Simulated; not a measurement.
# ThGa, a composed functional: a self-consistent calculation at fixed positions

Program: an electronic-structure code (development build), plane waves with its own PAW datasets. The cell is a known structure type with other elements put in, at an estimated volume. It was generated, and needn't be a real material.

## Input

Lengths are in Å, energies in eV and positions fractional. Keys for the starting density, mixing and convergence are left out.

```yaml
crystal:
  lattice:
    - [0.0, 2.909249, 2.909249]
    - [2.909249, 0.0, 2.909249]
    - [2.909249, 2.909249, 0.0]
  atoms:
    - { symbol: Th, position: [0.5, 0.5, 0.5] }
    - { symbol: Ga, position: [0.0, 0.0, 0.0] }
kpoints:
  mp_grid: { grid: [5, 5, 5], shift: [0.0, 0.0, 0.0] }
magnetization:
  spin_polarized: false
scf:
  occupations: { method: fermi_dirac, width: 0.0151 }
  lower_state_search: "off"
hamiltonian:
  pseudopotentials: { kind: paw }
  xc:
    exchange: { pbe: { weight: 1.0, kappa: 0.669, mu: 0.2284 } }
    correlation: pbe
basis:
  ecutwfc: 420
```

## Result

- Free energy: -17028.5421 eV per cell, -8514.2710 eV per atom (its zero depends on the PAW datasets)
- Energy extrapolated to zero smearing: -17028.5386 eV per cell
- Valence electrons: 25
- k-points at the start of the run: 10
- Spin: not polarised

Electrons near each atom are the smooth valence density's integral over a sphere (radii in Å: Th 1.40, Ga 1.40). The spheres may overlap, only waves up to 11 Å⁻¹ are summed, and the values aren't ionic charges.

| Atom | Electrons |
|---|---|
| Th 1 | 8.53 |
| Ga 2 | 12.32 |

Long-wave Fourier components of the smooth valence density, as its integral over the cell times exp(-iG·r), in electrons:

| h k l | d, Å | Re | Im |
|---|---|---|---|
| 0 0 1 | 3.359 | 5.01 | 0.00 |
| 0 1 0 | 3.359 | 5.01 | 0.00 |
| 1 0 0 | 3.359 | 5.01 | 0.00 |
| 1 1 1 | 3.359 | 5.01 | 0.00 |
| 0 1 1 | 2.909 | 12.4 | 0.00 |
| 1 0 1 | 2.909 | 12.4 | 0.00 |
| 1 1 0 | 2.909 | 12.4 | 0.00 |
| 0 1 -1 | 2.057 | 8.23 | 0.00 |
| 1 0 -1 | 2.057 | 8.23 | 0.00 |
| 1 1 2 | 2.057 | 8.23 | 0.00 |
| 1 2 1 | 2.057 | 8.23 | 0.00 |
| 1 -1 0 | 2.057 | 8.23 | 0.00 |
| 2 1 1 | 2.057 | 8.23 | 0.00 |
| 0 1 2 | 1.754 | 5.77 | 0.00 |

This state isn't known to be the ground state.
